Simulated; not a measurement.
# K2Sc2S4, a composed functional: a self-consistent calculation at fixed positions

Program: an electronic-structure code (development build), plane waves with its own PAW datasets. The cell is strained, with displaced atoms. It was generated, and needn't be a real material.

## Input

Lengths are in Å, energies in eV and positions fractional. Keys for the starting density, mixing and convergence are left out.

```yaml
crystal:
  lattice:
    - [5.633546, 3.438573, 0.047053]
    - [-1.942452, 3.550468, 0.05296]
    - [0.02669, -2.235383, 7.374527]
  atoms:
    - { symbol: K, position: [0.001974, 0.017255, 0.982785] }
    - { symbol: K, position: [0.500288, 0.51133, 0.989827] }
    - { symbol: Sc, position: [0.239991, 0.774965, 0.51561] }
    - { symbol: Sc, position: [0.749864, 0.242425, 0.503445] }
    - { symbol: S, position: [0.112766, 0.367495, 0.707523] }
    - { symbol: S, position: [0.632957, 0.846488, 0.686721] }
    - { symbol: S, position: [0.380643, 0.139052, 0.313671] }
    - { symbol: S, position: [0.880004, 0.600279, 0.303059] }
kpoints:
  mp_grid: { grid: [3, 5, 3], shift: [0.5, 0.0, 0.5] }
magnetization:
  spin_polarized: false
scf:
  occupations: { method: fermi_dirac, width: 0.0183 }
  lower_state_search: "off"
hamiltonian:
  pseudopotentials: { kind: paw }
  xc: { exchange: r2scan, correlation: pbe }
basis:
  ecutwfc: 500
```

## Result

- Free energy: -11005.8730 eV per cell, -1375.7341 eV per atom (its zero depends on the PAW datasets)
- Energy extrapolated to zero smearing: -11005.8730 eV per cell
- Valence electrons: 64
- k-points at the start of the run: 23
- Spin: not polarised

Electrons near each atom are the smooth valence density's integral over a sphere (radii in Å: K 1.40, Sc 1.40, S 1.32). The spheres may overlap, only waves up to 11 Å⁻¹ are summed, and the values aren't ionic charges.

| Atom | Electrons |
|---|---|
| K 1 | 7.87 |
| K 2 | 7.85 |
| Sc 3 | 9.25 |
| Sc 4 | 9.34 |
| S 5 | 5.42 |
| S 6 | 5.42 |
| S 7 | 5.36 |
| S 8 | 5.37 |

Long-wave Fourier components of the smooth valence density, as its integral over the cell times exp(-iG·r), in electrons:

| h k l | d, Å | Re | Im |
|---|---|---|---|
| 0 0 1 | 7.406 | -11.0 | 2.56 |
| 1 0 0 | 6.533 | 1.02 | 0.44 |
| 1 0 -1 | 5.262 | -0.49 | -1.33 |
| 1 0 1 | 4.603 | 0.42 | 0.31 |
| 0 1 0 | 3.925 | 0.45 | -0.70 |
| 0 1 -1 | 3.873 | -0.42 | -0.74 |
| 0 0 2 | 3.703 | 14.8 | 0.75 |
| 1 1 -1 | 3.461 | 1.20 | -2.23 |
| 1 0 -2 | 3.425 | -0.31 | -0.44 |
| 1 1 0 | 3.385 | 11.6 | -2.23 |
| 1 -1 0 | 3.345 | -2.03 | -0.23 |
| 2 0 0 | 3.267 | -1.68 | -1.00 |
| 1 -1 1 | 3.216 | 12.3 | 3.33 |
| 0 1 1 | 3.168 | -2.42 | 0.36 |

This state isn't known to be the ground state.
